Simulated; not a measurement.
# Br2MnOTe4, BLYP: a self-consistent calculation at fixed positions

Program: an electronic-structure code (development build), plane waves with its own PAW datasets. The cell is a known structure type with other elements put in, then strained and with its atoms displaced. It was generated, and needn't be a real material.

## Input

Lengths are in Å, energies in eV and positions fractional. Keys for the starting density, mixing and convergence are left out.

```yaml
crystal:
  lattice:
    - [-4.250173, 4.147256, 3.45962]
    - [4.318111, -4.066963, 3.444931]
    - [4.064799, 3.88159, -3.364161]
  atoms:
    - { symbol: Br, position: [0.492336, 0.993864, 0.486379] }
    - { symbol: Br, position: [0.019823, 0.507139, 0.501254] }
    - { symbol: Mn, position: [0.500641, 0.494604, 0.011241] }
    - { symbol: O, position: [0.031978, 0.011588, 0.027169] }
    - { symbol: Te, position: [0.413929, 0.426153, 0.344937] }
    - { symbol: Te, position: [0.567975, 0.923374, 0.025822] }
    - { symbol: Te, position: [0.040911, 0.047838, 0.606729] }
    - { symbol: Te, position: [0.937644, 0.577273, 0.992965] }
kpoints:
  mp_grid: { grid: [4, 4, 3], shift: [0.5, 0.5, 0.5] }
magnetization:
  spin_polarized: false
scf:
  occupations: { method: cold, width: 0.0815 }
  lower_state_search: "off"
hamiltonian:
  pseudopotentials: { kind: paw }
  xc: blyp
basis:
  ecutwfc: 420
```

## Result

- Free energy: -38047.4362 eV per cell, -4755.9295 eV per atom (its zero depends on the PAW datasets)
- Energy extrapolated to zero smearing: -38047.4357 eV per cell
- Valence electrons: 99
- k-points at the start of the run: 24
- Spin: not polarised

Electrons near each atom are the smooth valence density's integral over a sphere (radii in Å: Br 1.40, Mn 1.40, O 0.95, Te 1.40). The spheres may overlap, only waves up to 11 Å⁻¹ are summed, and the values aren't ionic charges.

| Atom | Electrons |
|---|---|
| Br 1 | 5.94 |
| Br 2 | 5.94 |
| Mn 3 | 14.17 |
| O 4 | 5.30 |
| Te 5 | 13.91 |
| Te 6 | 13.84 |
| Te 7 | 13.81 |
| Te 8 | 13.82 |

Long-wave Fourier components of the smooth valence density, as its integral over the cell times exp(-iG·r), in electrons:

| h k l | d, Å | Re | Im |
|---|---|---|---|
| 1 -1 0 | 5.929 | 17.8 | 1.07 |
| 0 0 1 | 5.665 | 16.3 | -6.64 |
| 0 1 0 | 5.380 | -6.82 | 2.06 |
| 1 0 0 | 5.295 | -6.12 | -1.59 |
| 1 0 -1 | 5.274 | -7.99 | -3.51 |
| 0 1 -1 | 5.170 | -9.11 | 2.53 |
| 1 -1 -1 | 4.188 | -6.38 | 0.80 |
| 1 -1 1 | 4.011 | -1.97 | -5.02 |
| 1 1 -1 | 3.451 | -18.3 | -2.22 |
| 1 -2 0 | 3.327 | -5.78 | 27.6 |
| 2 -1 -1 | 3.308 | -5.50 | -28.4 |
| 2 -1 0 | 3.268 | -5.40 | -27.3 |
| 0 1 1 | 3.262 | -10.1 | 24.4 |
| 1 -2 1 | 3.232 | -5.96 | 29.2 |

This state isn't known to be the ground state.
